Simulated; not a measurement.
# HgSe, PBE: a self-consistent calculation at fixed positions

Program: an electronic-structure code (development build), plane waves with its own PAW datasets. The cell is a known structure type with other elements put in, then strained and with its atoms displaced. It was generated, and needn't be a real material.

## Input

Lengths are in Å, energies in eV and positions fractional. Keys for the starting density, mixing and convergence are left out.

```yaml
crystal:
  lattice:
    - [0.003778, 3.054236, 3.055997]
    - [3.030651, 0.000548, 3.059227]
    - [3.047642, 3.074458, -0.016444]
  atoms:
    - { symbol: Hg, position: [0.996296, 0.002446, 0.99085] }
    - { symbol: Se, position: [0.267543, 0.275283, 0.219453] }
kpoints:
  mp_grid: { grid: [5, 5, 5], shift: [0.5, 0.0, 0.5] }
magnetization:
  spin_polarized: false
scf:
  occupations: { method: fermi_dirac }
  lower_state_search: "off"
hamiltonian:
  pseudopotentials: { kind: paw }
  xc: pbe
basis:
  ecutwfc: 420
```

## Result

- Free energy: -19282.8818 eV per cell, -9641.4409 eV per atom (its zero depends on the PAW datasets)
- Energy extrapolated to zero smearing: -19282.8815 eV per cell
- Valence electrons: 36
- k-points at the start of the run: 63
- Spin: not polarised

Electrons near each atom are the smooth valence density's integral over a sphere (radii in Å: Hg 1.40, Se 1.40). The spheres may overlap, only waves up to 11 Å⁻¹ are summed, and the values aren't ionic charges.

| Atom | Electrons |
|---|---|
| Hg 1 | 18.63 |
| Se 2 | 15.03 |

Long-wave Fourier components of the smooth valence density, as its integral over the cell times exp(-iG·r), in electrons:

| h k l | d, Å | Re | Im |
|---|---|---|---|
| 0 0 1 | 3.549 | 16.3 | -10.9 |
| 1 1 1 | 3.524 | 14.9 | 12.8 |
| 0 1 0 | 3.523 | 12.1 | -12.0 |
| 1 0 0 | 3.518 | 12.7 | -11.5 |
| 1 1 0 | 3.066 | 2.08 | 3.04 |
| 1 0 1 | 3.064 | 1.68 | 0.12 |
| 0 1 1 | 3.037 | 1.66 | 0.17 |
| 0 1 -1 | 2.174 | 16.7 | -3.51 |
| 1 1 2 | 2.164 | 17.0 | 2.03 |
| 1 0 -1 | 2.162 | 16.7 | -2.77 |
| 2 1 1 | 2.160 | 16.9 | -0.77 |
| 1 2 1 | 2.153 | 16.8 | -1.49 |
| 1 -1 0 | 2.150 | 17.0 | 0.74 |
| 1 0 2 | 1.854 | 4.81 | 7.83 |

This state isn't known to be the ground state.
